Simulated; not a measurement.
# V2Mn4, a composed functional: a self-consistent calculation at fixed positions

Program: an electronic-structure code (development build), plane waves with its own PAW datasets. The cell is a known structure type with other elements put in, at an estimated volume. It was generated, and needn't be a real material.

## Input

Lengths are in Å, energies in eV and positions fractional. Keys for the starting density, mixing and convergence are left out.

```yaml
crystal:
  lattice:
    - [0.0, 3.317492, 3.317492]
    - [3.317492, 0.0, 3.317492]
    - [3.317492, 3.317492, 0.0]
  atoms:
    - { symbol: V, position: [0.0, 0.0, 0.0] }
    - { symbol: V, position: [0.25, 0.25, 0.25] }
    - { symbol: Mn, position: [0.625, 0.625, 0.625] }
    - { symbol: Mn, position: [0.125, 0.625, 0.625] }
    - { symbol: Mn, position: [0.625, 0.625, 0.125] }
    - { symbol: Mn, position: [0.625, 0.125, 0.625] }
kpoints:
  mp_grid: { grid: [3, 3, 3], shift: [0, 0, 0] }
magnetization:
  spin_polarized: false
scf:
  occupations: { method: fermi_dirac }
hamiltonian:
  pseudopotentials: { kind: paw }
  xc:
    exchange: pbe
    correlation: pbe
    exx: { coeff: 0.369, omega: 0.244 }
basis:
  ecutwfc: 420
```

## Result

The hybrid ran on the mesh above. Its free energy and density were then corrected to a 5×5×5 mesh, by adding the change that a PBE run showed between the two meshes.

- Free energy: -21400.0287 eV per cell, -3566.6714 eV per atom (its zero depends on the PAW datasets)
- Valence electrons: 86
- k-points at the start of the run: 4
- Spin: not polarised

Electrons near each atom are the smooth valence density's integral over a sphere (radii in Å: V 1.40, Mn 1.40). The spheres may overlap, only waves up to 11 Å⁻¹ are summed, and the values aren't ionic charges.

| Atom | Electrons |
|---|---|
| V 1 | 12.17 |
| V 2 | 12.17 |
| Mn 3 | 15.30 |
| Mn 4 | 15.30 |
| Mn 5 | 15.30 |
| Mn 6 | 15.30 |

Long-wave Fourier components of the smooth valence density, as its integral over the cell times exp(-iG·r), in electrons:

| h k l | d, Å | Re | Im |
|---|---|---|---|
| 0 0 1 | 3.831 | -7.10 | 7.10 |
| 0 1 0 | 3.831 | -7.10 | 7.10 |
| 1 0 0 | 3.831 | -7.10 | 7.10 |
| 1 1 1 | 3.831 | -7.10 | -7.10 |
| 0 1 -1 | 2.346 | 13.3 | 0.00 |
| 1 0 -1 | 2.346 | 13.3 | 0.00 |
| 1 1 2 | 2.346 | 13.3 | 0.00 |
| 1 -1 0 | 2.346 | 13.3 | 0.00 |
| 1 2 1 | 2.346 | 13.3 | 0.00 |
| 2 1 1 | 2.346 | 13.3 | 0.00 |
| 0 1 2 | 2.001 | 16.0 | 16.0 |
| 0 2 1 | 2.001 | 16.0 | 16.0 |
| 1 0 2 | 2.001 | 16.0 | 16.0 |
| 1 1 -1 | 2.001 | 16.0 | -16.0 |

This state isn't known to be the ground state.
